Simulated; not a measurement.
# NiAl, a composed functional: a self-consistent calculation at fixed positions

Program: an electronic-structure code (development build), plane waves with its own PAW datasets. The cell is a known structure type with other elements put in, at an estimated volume. It was generated, and needn't be a real material.

## Input

Lengths are in Å, energies in eV and positions fractional. Keys for the starting density, mixing and convergence are left out.

```yaml
crystal:
  lattice:
    - [2.901177, 0.0, 0.0]
    - [0.0, 2.901177, 0.0]
    - [0.0, 0.0, 2.901177]
  atoms:
    - { symbol: Ni, position: [0.5, 0.5, 0.5] }
    - { symbol: Al, position: [0.0, 0.0, 0.0] }
kpoints:
  mp_grid: { grid: [6, 6, 6], shift: [0.5, 0.5, 0.5] }
magnetization:
  spin_polarized: false
scf:
  occupations: { method: gaussian, width: 0.0419 }
  lower_state_search: "off"
hamiltonian:
  pseudopotentials: { kind: paw }
  xc: { exchange: r2scan, correlation: pbesol }
basis:
  ecutwfc: 500
```

## Result

- Free energy: -6393.2990 eV per cell, -3196.6495 eV per atom (its zero depends on the PAW datasets)
- Energy extrapolated to zero smearing: -6393.2977 eV per cell
- Valence electrons: 21
- k-points at the start of the run: 10
- Spin: not polarised

Electrons near each atom are the smooth valence density's integral over a sphere (radii in Å: Ni 1.38, Al 1.40). The spheres may overlap, only waves up to 11 Å⁻¹ are summed, and the values aren't ionic charges.

| Atom | Electrons |
|---|---|
| Ni 1 | 17.86 |
| Al 2 | 2.42 |

Long-wave Fourier components of the smooth valence density, as its integral over the cell times exp(-iG·r), in electrons:

| h k l | d, Å | Re | Im |
|---|---|---|---|
| 0 0 1 | 2.901 | -13.0 | 0.00 |
| 0 1 0 | 2.901 | -13.0 | 0.00 |
| 1 0 0 | 2.901 | -13.0 | 0.00 |
| 0 1 1 | 2.051 | 10.6 | 0.00 |
| 0 1 -1 | 2.051 | 10.6 | 0.00 |
| 1 0 1 | 2.051 | 10.6 | 0.00 |
| 1 0 -1 | 2.051 | 10.6 | 0.00 |
| 1 1 0 | 2.051 | 10.6 | 0.00 |
| 1 -1 0 | 2.051 | 10.6 | 0.00 |
| 1 1 1 | 1.675 | -9.06 | 0.00 |
| 1 1 -1 | 1.675 | -9.06 | 0.00 |
| 1 -1 1 | 1.675 | -9.06 | 0.00 |
| 1 -1 -1 | 1.675 | -9.06 | 0.00 |
| 0 0 2 | 1.451 | 7.43 | 0.00 |

This state isn't known to be the ground state.
